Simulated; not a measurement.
# P8Ba6, r2SCAN: a self-consistent calculation at fixed positions

Program: an electronic-structure code (development build), plane waves with its own PAW datasets. The cell is a slab in vacuum. It was generated, and needn't be a real material.

## Input

Lengths are in Å, energies in eV and positions fractional. Keys for the starting density, mixing and convergence are left out.

```yaml
crystal:
  lattice:
    - [9.721195, 0.0, 0.0]
    - [-1.187392, 7.863926, 0.0]
    - [0.0, 0.0, 14.821592]
  atoms:
    - { symbol: P, position: [0.959904, 0.121779, 0.233239] }
    - { symbol: P, position: [0.180742, 0.630474, 0.071924] }
    - { symbol: P, position: [0.368459, 0.170504, 0.031738] }
    - { symbol: P, position: [0.700159, 0.750569, 0.085812] }
    - { symbol: P, position: [0.098331, 0.680421, 0.202729] }
    - { symbol: P, position: [0.12032, 0.950926, 0.265292] }
    - { symbol: P, position: [0.569806, 0.520704, 0.174654] }
    - { symbol: P, position: [0.540926, 0.251826, 0.111039] }
    - { symbol: Ba, position: [0.260494, 0.349985, 0.205959] }
    - { symbol: Ba, position: [0.866928, 0.42911, 0.082404] }
    - { symbol: Ba, position: [0.795141, 0.759531, 0.302915] }
    - { symbol: Ba, position: [0.413756, 0.865038, 0.177856] }
    - { symbol: Ba, position: [5.7e-05, 0.94847, 0.059858] }
    - { symbol: Ba, position: [0.647284, 0.241608, 0.328631] }
kpoints:
  mp_grid: { grid: [2, 3, 1], shift: [0.0, 0.0, 0.0] }
magnetization:
  spin_polarized: false
scf:
  occupations: { method: cold, width: 0.1461 }
  lower_state_search: "off"
hamiltonian:
  pseudopotentials: { kind: paw }
  xc: r2scan
basis:
  ecutwfc: 500
```

## Result

- Free energy: -41868.2368 eV per cell, -2990.5883 eV per atom (its zero depends on the PAW datasets)
- Energy extrapolated to zero smearing: -41868.2294 eV per cell
- Valence electrons: 100
- k-points at the start of the run: 4
- Spin: not polarised

Electrons near each atom are the smooth valence density's integral over a sphere (radii in Å: P 1.39, Ba 1.40). The spheres may overlap, only waves up to 11 Å⁻¹ are summed, and the values aren't ionic charges.

| Atom | Electrons |
|---|---|
| P 1 | 4.50 |
| P 2 | 4.55 |
| P 3 | 4.51 |
| P 4 | 4.31 |
| P 5 | 4.69 |
| P 6 | 4.53 |
| P 7 | 4.49 |
| P 8 | 4.72 |
| Ba 9 | 7.40 |
| Ba 10 | 7.36 |
| Ba 11 | 7.36 |
| Ba 12 | 7.38 |
| Ba 13 | 7.39 |
| Ba 14 | 7.32 |

Long-wave Fourier components of the smooth valence density, as the integral over the cell of the density times exp(-iG·r), in electrons:

| h k l | d, Å | Re | Im |
|---|---|---|---|
| 0 0 1 | 14.822 | 37.1 | -70.2 |
| 1 0 0 | 9.612 | 3.95 | 3.47 |
| 1 0 1 | 8.065 | 6.47 | -7.51 |
| 1 0 -1 | 8.065 | 1.65 | -5.11 |
| 0 1 0 | 7.864 | 2.17 | 1.17 |
| 0 0 2 | 7.411 | -18.0 | -30.9 |
| 0 1 1 | 6.947 | -0.27 | 0.91 |
| 0 1 -1 | 6.947 | -3.42 | 3.16 |
| 1 -1 0 | 6.588 | 5.41 | -13.5 |
| 1 -1 1 | 6.020 | -5.62 | -9.45 |
| 1 -1 -1 | 6.020 | 7.46 | -0.72 |
| 1 0 2 | 5.869 | -7.04 | 0.78 |
| 1 0 -2 | 5.869 | 12.2 | 2.83 |
| 1 1 0 | 5.685 | 2.35 | 5.13 |

This state isn't known to be the ground state.
